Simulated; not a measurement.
# Sr2Rb2Si2S8, a composed functional: a self-consistent calculation at fixed positions

Program: an electronic-structure code (development build), plane waves with its own PAW datasets. The cell is a known structure type with other elements put in, at an estimated volume. It was generated, and needn't be a real material.

## Input

Lengths are in Å, energies in eV and positions fractional. Keys for the starting density, mixing and convergence are left out.

```yaml
crystal:
  lattice:
    - [-10.744388, 0.0, 0.0]
    - [0.0, -5.305839, 3.328147]
    - [0.0, 5.305839, 3.328147]
  atoms:
    - { symbol: Sr, position: [0.0, 0.0, 0.0] }
    - { symbol: Sr, position: [0.5, 0.0, 0.0] }
    - { symbol: Rb, position: [0.25, 0.61211, 0.27383] }
    - { symbol: Rb, position: [0.75, 0.27383, 0.61211] }
    - { symbol: Si, position: [0.25, 0.2701, 0.7057] }
    - { symbol: Si, position: [0.75, 0.7057, 0.2701] }
    - { symbol: S, position: [0.5834, 0.9133, 0.4641] }
    - { symbol: S, position: [0.4166, 0.4641, 0.9133] }
    - { symbol: S, position: [0.9166, 0.9133, 0.4641] }
    - { symbol: S, position: [0.0834, 0.4641, 0.9133] }
    - { symbol: S, position: [0.25, 0.9147, 0.7091] }
    - { symbol: S, position: [0.75, 0.7091, 0.9147] }
    - { symbol: S, position: [0.25, 0.1958, 0.3282] }
    - { symbol: S, position: [0.75, 0.3282, 0.1958] }
kpoints:
  mp_grid: { grid: [2, 3, 3], shift: [0.5, 0.0, 0.0] }
magnetization:
  spin_polarized: false
scf:
  occupations: { method: fermi_dirac }
  lower_state_search: "off"
hamiltonian:
  pseudopotentials: { kind: paw }
  xc: { exchange: r2scan, correlation: pbesol }
basis:
  ecutwfc: 500
```

## Result

- Free energy: -22258.1667 eV per cell, -1589.8690 eV per atom (its zero depends on the PAW datasets)
- Energy extrapolated to zero smearing: -22257.9959 eV per cell
- Valence electrons: 94
- k-points at the start of the run: 4
- Spin: not polarised

Electrons near each atom are the smooth valence density's integral over a sphere (radii in Å: Sr 1.40, Rb 1.40, Si 1.40, S 1.32). The spheres may overlap, only waves up to 11 Å⁻¹ are summed, and the values aren't ionic charges.

| Atom | Electrons |
|---|---|
| Sr 1 | 7.90 |
| Sr 2 | 7.90 |
| Rb 3 | 7.70 |
| Rb 4 | 7.70 |
| Si 5 | 3.61 |
| Si 6 | 3.61 |
| S 7 | 5.35 |
| S 8 | 5.35 |
| S 9 | 5.35 |
| S 10 | 5.35 |
| S 11 | 5.39 |
| S 12 | 5.39 |
| S 13 | 5.39 |
| S 14 | 5.39 |

Long-wave Fourier components of the smooth valence density, as its integral over the cell times exp(-iG·r), in electrons:

| h k l | d, Å | Re | Im |
|---|---|---|---|
| 0 0 1 | 5.639 | 8.68 | -1.29 |
| 0 1 0 | 5.639 | 8.68 | -1.29 |
| 2 0 0 | 5.372 | -13.5 | 0.00 |
| 0 1 -1 | 5.306 | -6.19 | 0.00 |
| 1 0 1 | 4.993 | -0.42 | -3.26 |
| 1 0 -1 | 4.993 | 0.42 | -3.26 |
| 1 1 0 | 4.993 | 0.42 | 3.26 |
| 1 -1 0 | 4.993 | -0.42 | 3.26 |
| 1 1 -1 | 4.757 | -8.21 | 0.00 |
| 1 -1 1 | 4.757 | 8.21 | 0.00 |
| 2 0 1 | 3.889 | 15.2 | 4.41 |
| 2 0 -1 | 3.889 | 15.2 | -4.41 |
| 2 1 0 | 3.889 | 15.2 | 4.41 |
| 2 -1 0 | 3.889 | 15.2 | -4.41 |

This state isn't known to be the ground state.
